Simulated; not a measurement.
# Li2N2S6, a composed functional: a self-consistent calculation at fixed positions

Program: an electronic-structure code (development build), plane waves with its own PAW datasets. The cell is a known structure type with other elements put in, at an estimated volume. It was generated, and needn't be a real material.

## Input

Lengths are in Å, energies in eV and positions fractional. Keys for the starting density, mixing and convergence are left out.

```yaml
crystal:
  lattice:
    - [2.341347, -5.252593, 0.0]
    - [0.0, 3.148123, -4.812588]
    - [7.062517, 0.0, 0.0]
  atoms:
    - { symbol: Li, position: [0.0, 0.0, 0.0] }
    - { symbol: Li, position: [0.0, 0.5, 0.5] }
    - { symbol: "N", position: [0.5, 0.75, 0.75] }
    - { symbol: "N", position: [0.5, 0.25, 0.25] }
    - { symbol: S, position: [0.986, 0.75, 0.75] }
    - { symbol: S, position: [0.5, 0.236, 0.75] }
    - { symbol: S, position: [0.014, 0.264, 0.75] }
    - { symbol: S, position: [0.014, 0.25, 0.25] }
    - { symbol: S, position: [0.5, 0.764, 0.25] }
    - { symbol: S, position: [0.986, 0.736, 0.25] }
kpoints:
  mp_grid: { grid: [4, 4, 3], shift: [0.0, 0.0, 0.0] }
magnetization:
  spin_polarized: false
scf:
  occupations: { method: fermi_dirac, width: 0.0514 }
  lower_state_search: "off"
hamiltonian:
  pseudopotentials: { kind: paw }
  xc: { exchange: r2scan, correlation: pbesol }
basis:
  ecutwfc: 500
```

## Result

- Free energy: -6616.5080 eV per cell, -661.6508 eV per atom (its zero depends on the PAW datasets)
- Energy extrapolated to zero smearing: -6616.4502 eV per cell
- Valence electrons: 52
- k-points at the start of the run: 17
- Spin: not polarised

Electrons near each atom are the smooth valence density's integral over a sphere (radii in Å: Li 1.40, N 1.02, S 1.32). The spheres may overlap, only waves up to 11 Å⁻¹ are summed, and the values aren't ionic charges.

| Atom | Electrons |
|---|---|
| Li 1 | 3.76 |
| Li 2 | 3.76 |
| N 3 | 4.07 |
| N 4 | 4.07 |
| S 5 | 4.92 |
| S 6 | 4.92 |
| S 7 | 4.92 |
| S 8 | 4.92 |
| S 9 | 4.92 |
| S 10 | 4.92 |

Long-wave Fourier components of the smooth valence density, as its integral over the cell times exp(-iG·r), in electrons:

| h k l | d, Å | Re | Im |
|---|---|---|---|
| 0 1 1 | 4.396 | 4.36 | 0.00 |
| 1 0 0 | 4.396 | 4.35 | 0.00 |
| 1 -1 1 | 4.396 | 4.36 | 0.00 |
| 0 1 -1 | 3.409 | 5.16 | 0.00 |
| 1 0 2 | 3.409 | 5.16 | 0.00 |
| 1 -1 -1 | 3.409 | 5.16 | 0.00 |
| 0 0 2 | 3.117 | -17.8 | 0.00 |
| 2 -1 1 | 2.875 | 5.08 | 0.00 |
| 1 -2 0 | 2.875 | 5.09 | 0.00 |
| 1 1 1 | 2.875 | 5.08 | 0.00 |
| 1 -2 1 | 2.611 | 1.37 | 0.00 |
| 1 -2 -1 | 2.611 | -1.37 | 0.00 |
| 2 -1 0 | 2.611 | 1.37 | 0.00 |
| 2 -1 2 | 2.611 | -1.37 | 0.00 |

This state isn't known to be the ground state.
